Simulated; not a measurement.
# Ga8N9, r2SCAN: a self-consistent calculation at fixed positions

Program: an electronic-structure code (development build), plane waves with its own PAW datasets. The cell is a slab in vacuum. It was generated, and needn't be a real material.

## Input

Lengths are in Å, energies in eV and positions fractional. Keys for the starting density, mixing and convergence are left out.

```yaml
crystal:
  lattice:
    - [9.84325098, 0.0, 0.0]
    - [-4.92162549, 8.5245054, 0.0]
    - [0.0, 0.0, 12.0]
  atoms:
    - { symbol: Ga, position: [0.0, 0.333333333, 0.5] }
    - { symbol: Ga, position: [0.0, 0.666666667, 0.5] }
    - { symbol: Ga, position: [0.333333333, 0.0, 0.5] }
    - { symbol: Ga, position: [0.333333333, 0.333333333, 0.5] }
    - { symbol: Ga, position: [0.333333333, 0.666666667, 0.5] }
    - { symbol: Ga, position: [0.666666667, 0.0, 0.5] }
    - { symbol: Ga, position: [0.666666667, 0.333333333, 0.5] }
    - { symbol: Ga, position: [0.666666667, 0.666666667, 0.5] }
    - { symbol: "N", position: [0.111111111, 0.222222222, 0.5], spin: 1.0 }
    - { symbol: "N", position: [0.111111111, 0.555555556, 0.5] }
    - { symbol: "N", position: [0.111111111, 0.888888889, 0.5], spin: 1.0 }
    - { symbol: "N", position: [0.444444444, 0.222222222, 0.5] }
    - { symbol: "N", position: [0.444444444, 0.555555556, 0.5] }
    - { symbol: "N", position: [0.444444444, 0.888888889, 0.5] }
    - { symbol: "N", position: [0.777777778, 0.222222222, 0.5] }
    - { symbol: "N", position: [0.777777778, 0.555555556, 0.5] }
    - { symbol: "N", position: [0.777777778, 0.888888889, 0.5], spin: 1.0 }
kpoints:
  mp_grid: { grid: [2, 2, 1], shift: [0.0, 0.0, 0.0] }
magnetization:
  spin_polarized: true
scf:
  occupations: { method: fermi_dirac }
hamiltonian:
  pseudopotentials: { kind: paw }
  xc: r2scan
basis:
  ecutwfc: 500
```

## Result

- Free energy: -33779.9564 eV per cell, -1987.0563 eV per atom (its zero depends on the PAW datasets)
- Energy extrapolated to zero smearing: -33779.9392 eV per cell
- Valence electrons: 149
- k-points at the start of the run: 4 (the crystal's symmetry wasn't imposed)
- Spin: collinear
- Total spin moment of the cell: about 3.0 μB

Electrons near each atom are the smooth valence density's integral over a sphere (radii in Å: Ga 1.40, N 1.02). The spheres may overlap, only waves up to 11 Å⁻¹ are summed, and the values aren't ionic charges. The spin moments are the program's own, from other spheres that don't overlap.

| Atom | Electrons | Spin moment, μB |
|---|---|---|
| Ga 1 | 12.67 | 0.00 |
| Ga 2 | 12.65 | 0.01 |
| Ga 3 | 12.65 | 0.01 |
| Ga 4 | 12.68 | 0.00 |
| Ga 5 | 12.66 | 0.00 |
| Ga 6 | 12.67 | 0.00 |
| Ga 7 | 12.68 | 0.00 |
| Ga 8 | 12.68 | 0.00 |
| N 9 | 4.65 | 0.65 |
| N 10 | 4.93 | 0.07 |
| N 11 | 4.64 | 0.61 |
| N 12 | 4.94 | 0.02 |
| N 13 | 4.94 | 0.03 |
| N 14 | 4.93 | 0.07 |
| N 15 | 4.93 | 0.04 |
| N 16 | 4.94 | 0.02 |
| N 17 | 4.65 | 0.65 |

Long-wave Fourier components of the smooth valence density, as its integral over the cell times exp(-iG·r), in electrons:

| h k l | d, Å | Re | Im |
|---|---|---|---|
| 0 0 1 | 12.000 | -145 | 0.00 |
| 1 0 0 | 8.524 | -12.1 | -0.05 |
| 1 -1 0 | 8.524 | -12.1 | -0.15 |
| 0 1 0 | 8.524 | -12.1 | 0.05 |
| 1 0 1 | 6.949 | 11.8 | 0.02 |
| 1 0 -1 | 6.949 | 11.8 | 0.02 |
| 1 -1 1 | 6.949 | 11.8 | 0.09 |
| 1 -1 -1 | 6.949 | 11.8 | 0.09 |
| 0 1 1 | 6.949 | 11.8 | -0.02 |
| 0 1 -1 | 6.949 | 11.8 | -0.02 |
| 0 0 2 | 6.000 | 134 | 0.00 |
| 2 -1 0 | 4.922 | -10.8 | -0.09 |
| 1 1 0 | 4.922 | -10.6 | 0.00 |
| 1 -2 0 | 4.922 | -10.8 | -0.09 |

This state isn't known to be the ground state.
